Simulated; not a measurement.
# Ca2O10RbTa3, revPBE: a self-consistent calculation at fixed positions

Program: an electronic-structure code (development build), plane waves with its own PAW datasets. The cell is a known structure type with other elements put in, at an estimated volume, with no exact symmetry. It was generated, and needn't be a real material.

## Input

Lengths are in Å, energies in eV and positions fractional. Keys for the starting density, mixing and convergence are left out.

```yaml
crystal:
  lattice:
    - [3.97608564, 0.04531069, -0.0678976]
    - [0.04531069, 3.84719922, -0.08367689]
    - [-0.26481054, -0.32635179, 15.67454104]
  atoms:
    - { symbol: Ca, position: [0.496524, 0.495191, 0.14646] }
    - { symbol: Ca, position: [0.50521, 0.506408, 0.856658] }
    - { symbol: O, position: [0.980189, 0.987719, 0.402898] }
    - { symbol: O, position: [0.010941, 0.006353, 0.597744] }
    - { symbol: O, position: [0.002217, 0.514742, 0.263539] }
    - { symbol: O, position: [0.486521, 0.995092, 0.265013] }
    - { symbol: O, position: [0.009549, 0.509468, 0.736436] }
    - { symbol: O, position: [0.509874, 0.996147, 0.736412] }
    - { symbol: O, position: [0.996621, 0.506841, 0.996073] }
    - { symbol: O, position: [0.498564, 0.992693, 0.000526] }
    - { symbol: O, position: [0.991096, 0.993056, 0.120032] }
    - { symbol: O, position: [0.000375, 0.017677, 0.878307] }
    - { symbol: Rb, position: [0.496058, 0.507442, 0.504542] }
    - { symbol: Ta, position: [0.985677, 0.990267, 0.999635] }
    - { symbol: Ta, position: [0.991633, 0.997339, 0.281606] }
    - { symbol: Ta, position: [0.003188, 0.009781, 0.718399] }
kpoints:
  mp_grid: { grid: [5, 5, 2], shift: [0.0, 0.5, 0.5] }
magnetization:
  spin_polarized: false
scf:
  occupations: { method: fermi_dirac, width: 0.0551 }
  lower_state_search: "off"
hamiltonian:
  pseudopotentials: { kind: paw }
  xc: revpbe
basis:
  ecutwfc: 420
```

## Result

- Free energy: -42442.0917 eV per cell, -2652.6307 eV per atom (its zero depends on the PAW datasets)
- Energy extrapolated to zero smearing: -42442.0917 eV per cell
- Valence electrons: 128
- k-points at the start of the run: 25
- Spin: not polarised

Electrons near each atom are the smooth valence density's integral over a sphere (radii in Å: Ca 1.40, O 0.95, Rb 1.40, Ta 1.40). The spheres may overlap, only waves up to 11 Å⁻¹ are summed, and the values aren't ionic charges.

| Atom | Electrons |
|---|---|
| Ca 1 | 8.29 |
| Ca 2 | 8.29 |
| O 3 | 5.61 |
| O 4 | 5.63 |
| O 5 | 5.85 |
| O 6 | 5.78 |
| O 7 | 5.84 |
| O 8 | 5.77 |
| O 9 | 5.88 |
| O 10 | 5.81 |
| O 11 | 5.75 |
| O 12 | 5.74 |
| Rb 13 | 7.45 |
| Ta 14 | 12.44 |
| Ta 15 | 11.91 |
| Ta 16 | 11.88 |

Long-wave Fourier components of the smooth valence density, as its integral over the cell times exp(-iG·r), in electrons:

| h k l | d, Å | Re | Im |
|---|---|---|---|
| 0 0 1 | 15.657 | 19.4 | 0.37 |
| 0 0 2 | 7.829 | -12.9 | 0.05 |
| 0 0 3 | 5.219 | 12.5 | 1.24 |
| 1 0 0 | 3.974 | 26.7 | 1.10 |
| 0 0 4 | 3.914 | 24.8 | 0.04 |
| 1 0 -1 | 3.882 | 0.76 | 0.80 |
| 0 1 0 | 3.844 | 26.2 | 1.85 |
| 1 0 1 | 3.821 | 1.82 | 1.10 |
| 0 1 -1 | 3.770 | -0.23 | 0.51 |
| 0 1 1 | 3.697 | 2.41 | 0.14 |
| 1 0 -2 | 3.592 | -3.36 | 0.56 |
| 0 1 -2 | 3.509 | -3.80 | 0.45 |
| 1 0 2 | 3.497 | -5.40 | 1.39 |
| 0 1 2 | 3.394 | -4.54 | 0.48 |

This state isn't known to be the ground state.
